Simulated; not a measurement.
# CuLiO2, a composed functional: a self-consistent calculation at fixed positions

Program: an electronic-structure code (development build), plane waves with its own PAW datasets. The cell is a known structure type with other elements put in, at an estimated volume. It was generated, and needn't be a real material.

## Input

Lengths are in Å, energies in eV and positions fractional. Keys for the starting density, mixing and convergence are left out.

```yaml
crystal:
  lattice:
    - [3.039965, 0.0, 0.0]
    - [-1.519983, 2.63269, 0.0]
    - [-1.519983, 0.877563, 4.798182]
  atoms:
    - { symbol: Cu, position: [0.0, 0.0, 0.0], spin: 1.0 }
    - { symbol: Li, position: [0.5, 0.5, 0.5] }
    - { symbol: O, position: [0.25, 0.75, 0.75] }
    - { symbol: O, position: [0.75, 0.25, 0.25] }
kpoints:
  mp_grid: { grid: [4, 4, 2], shift: [0, 0, 0] }
magnetization:
  spin_polarized: true
scf:
  occupations: { method: fermi_dirac, width: 0.0244 }
hamiltonian:
  pseudopotentials: { kind: paw }
  xc: { preset: r2scan0, exx: 0.182 }
basis:
  ecutwfc: 500
```

## Result

The hybrid ran on the mesh above. Its free energy and density were then corrected to a 7×7×4 mesh, by adding the change that an r2SCAN run showed between the two meshes.

- Free energy: -7970.3620 eV per cell, -1992.5905 eV per atom (its zero depends on the PAW datasets)
- Valence electrons: 34
- k-points at the start of the run: 14
- Spin: collinear
- Total spin moment of the cell: about 2.0 μB

Electrons near each atom are the smooth valence density's integral over a sphere (radii in Å: Cu 1.40, Li 1.40, O 0.95). The spheres may overlap, only waves up to 11 Å⁻¹ are summed, and the values aren't ionic charges. The spin moments are the program's own, from other spheres that don't overlap.

| Atom | Electrons | Spin moment, μB |
|---|---|---|
| Cu 1 | 18.45 | 1.00 |
| Li 2 | 3.25 | 0.01 |
| O 3 | 5.61 | 0.53 |
| O 4 | 5.61 | 0.53 |

Long-wave Fourier components of the smooth valence density, as its integral over the cell times exp(-iG·r), in electrons:

| h k l | d, Å | Re | Im |
|---|---|---|---|
| 0 0 1 | 4.798 | 14.3 | 0.00 |
| 0 1 0 | 2.590 | 11.6 | 0.00 |
| 1 0 0 | 2.590 | 11.6 | 0.00 |
| 1 -1 -1 | 2.590 | 11.6 | 0.00 |
| 0 1 1 | 2.473 | 7.01 | 0.00 |
| 1 -1 0 | 2.473 | 7.01 | 0.00 |
| 1 0 -1 | 2.473 | 7.01 | 0.00 |
| 0 0 2 | 2.399 | 7.01 | 0.00 |
| 0 1 -1 | 2.125 | 19.9 | 0.00 |
| 1 -1 -2 | 2.125 | 19.9 | 0.00 |
| 1 0 1 | 2.125 | 19.9 | 0.00 |
| 0 1 2 | 1.943 | 9.61 | 0.00 |
| 1 0 -2 | 1.943 | 9.61 | 0.00 |
| 1 -1 1 | 1.943 | 9.62 | 0.00 |

This state isn't known to be the ground state.
